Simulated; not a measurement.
# Rh2Tl4, PBE: a self-consistent calculation at fixed positions

Program: an electronic-structure code (development build), plane waves with its own PAW datasets. The cell is a known structure type with other elements put in, then strained and with its atoms displaced. It was generated, and needn't be a real material.

## Input

Lengths are in Å, energies in eV and positions fractional. Keys for the starting density, mixing and convergence are left out.

```yaml
crystal:
  lattice:
    - [0.058151, 4.137126, -0.046213]
    - [6.248674, -1.976419, -0.010294]
    - [1.05835, 0.077004, -5.291524]
  atoms:
    - { symbol: Rh, position: [0.225291, 0.469062, 0.620395] }
    - { symbol: Rh, position: [0.788183, 0.55429, 0.31484] }
    - { symbol: Tl, position: [0.446199, 0.878575, 0.313287] }
    - { symbol: Tl, position: [0.598235, 0.176465, 0.67769] }
    - { symbol: Tl, position: [0.2202, 0.298332, 0.174045] }
    - { symbol: Tl, position: [0.850605, 0.694705, 0.799587] }
kpoints:
  mp_grid: { grid: [5, 3, 4], shift: [0.5, 0.5, 0.0] }
magnetization:
  spin_polarized: false
scf:
  occupations: { method: fermi_dirac }
  lower_state_search: "off"
hamiltonian:
  pseudopotentials: { kind: paw }
  xc: pbe
basis:
  ecutwfc: 420
```

## Result

- Free energy: -58581.0188 eV per cell, -9763.5031 eV per atom (its zero depends on the PAW datasets)
- Energy extrapolated to zero smearing: -58580.9497 eV per cell
- Valence electrons: 86
- k-points at the start of the run: 31
- Spin: not polarised

Electrons near each atom are the smooth valence density's integral over a sphere (radii in Å: Rh 1.40, Tl 1.40). The spheres may overlap, only waves up to 11 Å⁻¹ are summed, and the values aren't ionic charges.

| Atom | Electrons |
|---|---|
| Rh 1 | 16.38 |
| Rh 2 | 16.33 |
| Tl 3 | 11.33 |
| Tl 4 | 11.38 |
| Tl 5 | 11.34 |
| Tl 6 | 11.34 |

Long-wave Fourier components of the smooth valence density, as its integral over the cell times exp(-iG·r), in electrons:

| h k l | d, Å | Re | Im |
|---|---|---|---|
| 0 1 0 | 6.148 | -23.3 | -0.25 |
| 0 0 1 | 5.285 | -16.9 | -2.96 |
| 0 1 1 | 4.477 | 11.3 | -0.57 |
| 1 0 0 | 3.948 | -3.55 | 0.41 |
| 1 -1 0 | 3.892 | -1.28 | -3.56 |
| 0 1 -1 | 3.661 | 4.59 | 0.20 |
| 1 0 1 | 3.302 | 4.64 | 4.14 |
| 1 -1 -1 | 3.199 | 12.2 | -1.42 |
| 0 2 0 | 3.074 | 3.45 | -1.85 |
| 1 -1 1 | 3.072 | 5.22 | -5.77 |
| 1 0 -1 | 3.040 | 4.85 | -1.22 |
| 1 1 0 | 2.946 | -24.7 | 4.42 |
| 0 2 1 | 2.925 | -3.06 | -4.83 |
| 1 -2 0 | 2.877 | -20.2 | 1.81 |

This state isn't known to be the ground state.
